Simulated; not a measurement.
# F6MoNaW, r2SCAN: a self-consistent calculation at fixed positions

Program: an electronic-structure code (development build), plane waves with its own PAW datasets. The cell is a crystal's, with a point defect. It was generated, and needn't be a real material.

## Input

Lengths are in Å, energies in eV and positions fractional. Keys for the starting density, mixing and convergence are left out.

```yaml
crystal:
  lattice:
    - [-0.129258, 4.227019, 4.519843]
    - [4.408737, -0.018802, 4.409387]
    - [4.403384, 4.111209, -0.013449]
  atoms:
    - { symbol: F, position: [0.78368, 0.199605, 0.220227] }
    - { symbol: F, position: [0.206449, 0.787821, 0.206296] }
    - { symbol: F, position: [0.212419, 0.778494, 0.802051] }
    - { symbol: F, position: [0.803425, 0.199403, 0.779869] }
    - { symbol: F, position: [0.192668, 0.209053, 0.803923] }
    - { symbol: F, position: [0.7805, 0.80871, 0.192129] }
    - { symbol: Mo, position: [0.990812, 0.008692, 0.98078] }
    - { symbol: Na, position: [0.499268, 0.487993, 0.512813] }
    - { symbol: W, position: [0.708817, 0.696255, 0.791317] }
kpoints:
  mp_grid: { grid: [4, 4, 4], shift: [0.0, 0.5, 0.0] }
magnetization:
  spin_polarized: false
scf:
  occupations: { method: cold, width: 0.0408 }
  lower_state_search: "off"
hamiltonian:
  pseudopotentials: { kind: paw }
  xc: r2scan
basis:
  ecutwfc: 500
```

## Result

- Free energy: -21703.6853 eV per cell, -2411.5206 eV per atom (its zero depends on the PAW datasets)
- Energy extrapolated to zero smearing: -21703.6847 eV per cell
- Valence electrons: 79
- k-points at the start of the run: 32
- Spin: not polarised

Electrons near each atom are the smooth valence density's integral over a sphere (radii in Å: F 0.96, Mo 1.40, Na 1.40, W 1.40). The spheres may overlap, only waves up to 11 Å⁻¹ are summed, and the values aren't ionic charges.

| Atom | Electrons |
|---|---|
| F 1 | 6.74 |
| F 2 | 6.80 |
| F 3 | 6.78 |
| F 4 | 6.99 |
| F 5 | 6.81 |
| F 6 | 6.79 |
| Mo 7 | 15.12 |
| Na 8 | 8.15 |
| W 9 | 11.83 |

Long-wave Fourier components of the smooth valence density, as its integral over the cell times exp(-iG·r), in electrons:

| h k l | d, Å | Re | Im |
|---|---|---|---|
| 1 0 0 | 5.179 | 10.5 | 11.3 |
| 0 1 0 | 5.011 | 10.0 | 9.22 |
| 0 0 1 | 4.994 | 16.3 | 12.0 |
| 1 1 1 | 4.982 | 16.2 | -8.49 |
| 1 1 0 | 4.469 | 23.7 | -4.20 |
| 0 1 1 | 4.468 | 21.5 | 0.34 |
| 1 0 1 | 4.176 | 21.2 | 1.46 |
| 1 0 -1 | 3.204 | 13.6 | 1.64 |
| 1 2 1 | 3.118 | 12.2 | 6.10 |
| 1 -1 0 | 3.099 | 13.8 | 2.55 |
| 2 1 1 | 3.085 | 12.6 | 4.44 |
| 0 1 -1 | 3.019 | 12.8 | 6.00 |
| 1 1 2 | 3.005 | 13.0 | 2.06 |
| 1 -1 -1 | 2.727 | 1.41 | -6.75 |

This state isn't known to be the ground state.
